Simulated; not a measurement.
# W2Rh6, PBE: a self-consistent calculation at fixed positions

Program: an electronic-structure code (development build), plane waves with its own PAW datasets. The cell is strained, with displaced atoms. It was generated, and needn't be a real material.

## Input

Lengths are in Å, energies in eV and positions fractional. Keys for the starting density, mixing and convergence are left out.

```yaml
crystal:
  lattice:
    - [5.442972, 0.013417, 0.037945]
    - [-2.709867, 4.715764, -0.043536]
    - [0.03027, -0.022626, 4.329057]
  atoms:
    - { symbol: W, position: [0.316379, 0.678705, 0.264357] }
    - { symbol: W, position: [0.673333, 0.347212, 0.769698] }
    - { symbol: Rh, position: [0.85902, 0.680759, 0.221022] }
    - { symbol: Rh, position: [0.1709, 0.865065, 0.731613] }
    - { symbol: Rh, position: [0.333864, 0.190584, 0.222661] }
    - { symbol: Rh, position: [0.167516, 0.313289, 0.710202] }
    - { symbol: Rh, position: [0.808291, 0.129744, 0.273687] }
    - { symbol: Rh, position: [0.66544, 0.797426, 0.755154] }
kpoints:
  mp_grid: { grid: [4, 4, 4], shift: [0.5, 0.0, 0.5] }
magnetization:
  spin_polarized: false
scf:
  occupations: { method: fermi_dirac }
  lower_state_search: "off"
hamiltonian:
  pseudopotentials: { kind: paw }
  xc: pbe
basis:
  ecutwfc: 420
```

## Result

- Free energy: -59187.6610 eV per cell, -7398.4576 eV per atom (its zero depends on the PAW datasets)
- Energy extrapolated to zero smearing: -59187.5680 eV per cell
- Valence electrons: 130
- k-points at the start of the run: 32
- Spin: not polarised

Electrons near each atom are the smooth valence density's integral over a sphere (radii in Å: W 1.40, Rh 1.40). The spheres may overlap, only waves up to 11 Å⁻¹ are summed, and the values aren't ionic charges.

| Atom | Electrons |
|---|---|
| W 1 | 12.56 |
| W 2 | 12.61 |
| Rh 3 | 16.77 |
| Rh 4 | 16.74 |
| Rh 5 | 16.71 |
| Rh 6 | 16.70 |
| Rh 7 | 16.59 |
| Rh 8 | 16.69 |

Long-wave Fourier components of the smooth valence density, as the integral over the cell of the density times exp(-iG·r), in electrons:

| h k l | d, Å | Re | Im |
|---|---|---|---|
| 1 0 0 | 4.726 | 4.12 | -0.87 |
| 0 1 0 | 4.722 | 6.06 | 1.31 |
| 1 -1 0 | 4.705 | 10.1 | -3.99 |
| 0 0 1 | 4.329 | -1.37 | 0.02 |
| 1 -1 1 | 3.213 | -0.44 | -1.97 |
| 0 1 -1 | 3.208 | 2.92 | 3.43 |
| 1 0 1 | 3.203 | 2.39 | 2.93 |
| 1 0 -1 | 3.181 | -7.65 | 4.58 |
| 0 1 1 | 3.174 | -5.38 | 0.13 |
| 1 -1 -1 | 3.159 | 4.14 | -11.9 |
| 1 1 0 | 2.731 | -6.94 | 1.38 |
| 2 -1 0 | 2.721 | -6.83 | -3.31 |
| 1 -2 0 | 2.719 | -6.87 | 2.95 |
| 2 0 0 | 2.363 | -31.4 | -0.88 |

This state isn't known to be the ground state.
